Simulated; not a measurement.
# TeNi3O6, a composed functional: a self-consistent calculation at fixed positions

Program: an electronic-structure code (development build), plane waves with its own PAW datasets. The cell is strained, with displaced atoms. It was generated, and needn't be a real material.

## Input

Lengths are in Å, energies in eV and positions fractional. Keys for the starting density, mixing and convergence are left out.

```yaml
crystal:
  lattice:
    - [5.138323, 0.086535, 0.008226]
    - [-2.49422, 4.478974, -0.013617]
    - [-2.53679, 1.454287, 4.586631]
  atoms:
    - { symbol: Te, position: [0.18448, 0.877859, 0.446633] }
    - { symbol: Ni, position: [0.634701, 0.340758, 0.948142] }
    - { symbol: Ni, position: [0.346421, 0.64881, 0.0619] }
    - { symbol: O, position: [0.456156, 0.264412, 0.267817] }
    - { symbol: O, position: [0.742595, 0.960413, 0.230414] }
    - { symbol: O, position: [0.038013, 0.549625, 0.248259] }
    - { symbol: Ni, position: [0.851878, 0.119244, 0.560515] }
    - { symbol: O, position: [0.558966, 0.752834, 0.738374] }
    - { symbol: O, position: [0.249893, 0.052457, 0.762444] }
    - { symbol: O, position: [0.921422, 0.440962, 0.751076] }
kpoints:
  mp_grid: { grid: [4, 4, 4], shift: [0.5, 0.5, 0.5] }
magnetization:
  spin_polarized: false
scf:
  occupations: { method: fermi_dirac, width: 0.0204 }
  lower_state_search: "off"
hamiltonian:
  pseudopotentials: { kind: paw }
  xc: { exchange: rpbe, correlation: lyp }
basis:
  ecutwfc: 420
```

## Result

- Free energy: -27930.9929 eV per cell, -2793.0993 eV per atom (its zero depends on the PAW datasets)
- Energy extrapolated to zero smearing: -27930.9874 eV per cell
- Valence electrons: 106
- k-points at the start of the run: 32
- Spin: not polarised

Electrons near each atom are the smooth valence density's integral over a sphere (radii in Å: Te 1.40, Ni 1.38, O 0.95). The spheres may overlap, only waves up to 11 Å⁻¹ are summed, and the values aren't ionic charges.

| Atom | Electrons |
|---|---|
| Te 1 | 14.45 |
| Ni 2 | 17.90 |
| Ni 3 | 17.77 |
| O 4 | 5.75 |
| O 5 | 5.65 |
| O 6 | 5.65 |
| Ni 7 | 17.90 |
| O 8 | 5.71 |
| O 9 | 5.69 |
| O 10 | 5.57 |

Long-wave Fourier components of the smooth valence density, as its integral over the cell times exp(-iG·r), in electrons:

| h k l | d, Å | Re | Im |
|---|---|---|---|
| 0 0 1 | 4.594 | 3.53 | 1.00 |
| 1 0 0 | 4.306 | -5.48 | 2.24 |
| 0 1 0 | 4.301 | 1.95 | -3.57 |
| 1 -1 -1 | 4.188 | -4.89 | -5.82 |
| 1 0 -1 | 3.785 | -15.8 | -4.00 |
| 0 1 1 | 3.772 | -21.1 | 4.47 |
| 1 -1 0 | 3.719 | -17.8 | 3.58 |
| 0 1 -1 | 2.746 | -37.0 | -0.56 |
| 1 0 1 | 2.744 | -35.3 | -1.04 |
| 1 -1 -2 | 2.707 | -38.5 | 2.50 |
| 1 1 0 | 2.638 | 34.3 | 0.87 |
| 2 -1 -1 | 2.568 | 33.5 | -1.89 |
| 1 -2 -1 | 2.562 | 32.2 | -3.47 |
| 1 0 -2 | 2.354 | -3.74 | 3.94 |

This state isn't known to be the ground state.
